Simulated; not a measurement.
# Ga8N9, r2SCAN: a self-consistent calculation at fixed positions

Program: an electronic-structure code (development build), plane waves with its own PAW datasets. The cell is a slab in vacuum. It was generated, and needn't be a real material.

## Input

Lengths are in Å, energies in eV and positions fractional. Keys for the starting density, mixing and convergence are left out.

```yaml
crystal:
  lattice:
    - [9.8379993, 0.0, 0.0]
    - [-4.91899965, 8.51995731, 0.0]
    - [0.0, 0.0, 12.0]
  atoms:
    - { symbol: Ga, position: [0.0, 0.333333333, 0.5] }
    - { symbol: Ga, position: [0.0, 0.666666667, 0.5] }
    - { symbol: Ga, position: [0.333333333, 0.0, 0.5] }
    - { symbol: Ga, position: [0.333333333, 0.333333333, 0.5] }
    - { symbol: Ga, position: [0.333333333, 0.666666667, 0.5] }
    - { symbol: Ga, position: [0.666666667, 0.0, 0.5] }
    - { symbol: Ga, position: [0.666666667, 0.333333333, 0.5] }
    - { symbol: Ga, position: [0.666666667, 0.666666667, 0.5] }
    - { symbol: "N", position: [0.111111111, 0.222222222, 0.5], spin: 1.0 }
    - { symbol: "N", position: [0.111111111, 0.555555556, 0.5] }
    - { symbol: "N", position: [0.111111111, 0.888888889, 0.5], spin: 1.0 }
    - { symbol: "N", position: [0.444444444, 0.222222222, 0.5] }
    - { symbol: "N", position: [0.444444444, 0.555555556, 0.5] }
    - { symbol: "N", position: [0.444444444, 0.888888889, 0.5] }
    - { symbol: "N", position: [0.777777778, 0.222222222, 0.5] }
    - { symbol: "N", position: [0.777777778, 0.555555556, 0.5] }
    - { symbol: "N", position: [0.777777778, 0.888888889, 0.5], spin: 1.0 }
kpoints:
  mp_grid: { grid: [2, 2, 1], shift: [0.0, 0.0, 0.0] }
magnetization:
  spin_polarized: true
scf:
  occupations: { method: fermi_dirac, width: 0.0229 }
hamiltonian:
  pseudopotentials: { kind: paw }
  xc: r2scan
basis:
  ecutwfc: 500
```

## Result

- Free energy: -33779.9608 eV per cell, -1987.0565 eV per atom (its zero depends on the PAW datasets)
- Energy extrapolated to zero smearing: -33779.9608 eV per cell
- Valence electrons: 149
- k-points at the start of the run: 4 (the crystal's symmetry wasn't imposed)
- Spin: collinear
- Total spin moment of the cell: about 3.0 μB

Electrons near each atom are the smooth valence density's integral over a sphere (radii in Å: Ga 1.40, N 1.02). The spheres may overlap, only waves up to 11 Å⁻¹ are summed, and the values aren't ionic charges. The spin moments are the program's own, from other spheres that don't overlap.

| Atom | Electrons | Spin moment, μB |
|---|---|---|
| Ga 1 | 12.67 | 0.00 |
| Ga 2 | 12.67 | 0.00 |
| Ga 3 | 12.67 | 0.00 |
| Ga 4 | 12.67 | 0.00 |
| Ga 5 | 12.67 | 0.00 |
| Ga 6 | 12.68 | 0.00 |
| Ga 7 | 12.68 | 0.00 |
| Ga 8 | 12.68 | 0.00 |
| N 9 | 4.65 | 0.62 |
| N 10 | 4.93 | 0.07 |
| N 11 | 4.65 | 0.62 |
| N 12 | 4.94 | 0.02 |
| N 13 | 4.93 | 0.05 |
| N 14 | 4.94 | 0.05 |
| N 15 | 4.94 | 0.02 |
| N 16 | 4.94 | 0.02 |
| N 17 | 4.64 | 0.67 |

Long-wave Fourier components of the smooth valence density, as its integral over the cell times exp(-iG·r), in electrons:

| h k l | d, Å | Re | Im |
|---|---|---|---|
| 0 0 1 | 12.000 | -145 | 0.01 |
| 1 0 0 | 8.520 | -12.1 | -0.06 |
| 1 -1 0 | 8.520 | -12.1 | -0.06 |
| 0 1 0 | 8.520 | -12.1 | -0.06 |
| 1 0 1 | 6.947 | 11.7 | 0.06 |
| 1 0 -1 | 6.947 | 11.8 | 0.01 |
| 1 -1 1 | 6.947 | 11.8 | 0.09 |
| 1 -1 -1 | 6.947 | 11.8 | -0.01 |
| 0 1 1 | 6.947 | 11.8 | 0.09 |
| 0 1 -1 | 6.947 | 11.8 | -0.01 |
| 0 0 2 | 6.000 | 134 | -0.02 |
| 2 -1 0 | 4.919 | -10.7 | -0.06 |
| 1 1 0 | 4.919 | -10.7 | -0.06 |
| 1 -2 0 | 4.919 | -10.8 | 0.00 |

This state isn't known to be the ground state.
